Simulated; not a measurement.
# As2Re2Rb2, r2SCAN: a self-consistent calculation at fixed positions

Program: an electronic-structure code (development build), plane waves with its own PAW datasets. The cell is a known structure type with other elements put in, then strained and with its atoms displaced. It was generated, and needn't be a real material.

## Input

Lengths are in Å, energies in eV and positions fractional. Keys for the starting density, mixing and convergence are left out.

```yaml
crystal:
  lattice:
    - [4.481535, 0.028294, 0.023796]
    - [0.028294, 4.33666, 0.062134]
    - [0.043611, 0.113875, 7.992918]
  atoms:
    - { symbol: As, position: [0.986535, 0.484645, 0.194915] }
    - { symbol: As, position: [0.481406, 0.992439, 0.825964] }
    - { symbol: Re, position: [0.988006, 0.031236, 0.997106] }
    - { symbol: Re, position: [0.492828, 0.528209, 0.986533] }
    - { symbol: Rb, position: [0.016531, 0.500856, 0.640162] }
    - { symbol: Rb, position: [0.519122, 0.988381, 0.376133] }
kpoints:
  mp_grid: { grid: [4, 4, 3], shift: [0.0, 0.5, 0.0] }
magnetization:
  spin_polarized: false
scf:
  occupations: { method: fermi_dirac }
  lower_state_search: "off"
hamiltonian:
  pseudopotentials: { kind: paw }
  xc: r2scan
basis:
  ecutwfc: 500
```

## Result

- Free energy: -38045.2635 eV per cell, -6340.8772 eV per atom (its zero depends on the PAW datasets)
- Energy extrapolated to zero smearing: -38045.1799 eV per cell
- Valence electrons: 78
- k-points at the start of the run: 24
- Spin: not polarised

Electrons near each atom are the smooth valence density's integral over a sphere (radii in Å: As 1.40, Re 1.40, Rb 1.40). The spheres may overlap, only waves up to 11 Å⁻¹ are summed, and the values aren't ionic charges.

| Atom | Electrons |
|---|---|
| As 1 | 14.12 |
| As 2 | 14.42 |
| Re 3 | 13.42 |
| Re 4 | 13.47 |
| Rb 5 | 7.51 |
| Rb 6 | 7.49 |

Long-wave Fourier components of the smooth valence density, as its integral over the cell times exp(-iG·r), in electrons:

| h k l | d, Å | Re | Im |
|---|---|---|---|
| 0 0 1 | 7.990 | 28.2 | 1.21 |
| 1 0 0 | 4.481 | 0.03 | 0.05 |
| 0 1 0 | 4.335 | -0.02 | -0.34 |
| 0 0 2 | 3.995 | 3.66 | 4.35 |
| 1 0 1 | 3.926 | 2.11 | -14.1 |
| 1 0 -1 | 3.891 | -4.03 | 13.9 |
| 0 1 1 | 3.857 | -0.36 | 11.9 |
| 0 1 -1 | 3.766 | 2.37 | -13.1 |
| 1 1 0 | 3.135 | -12.2 | -5.12 |
| 1 -1 0 | 3.096 | -12.7 | 4.86 |
| 1 0 2 | 2.998 | -2.05 | -23.3 |
| 0 1 2 | 2.980 | 1.30 | 21.7 |
| 1 0 -2 | 2.967 | -3.23 | 23.8 |
| 1 1 1 | 2.947 | 13.4 | -2.82 |

This state isn't known to be the ground state.
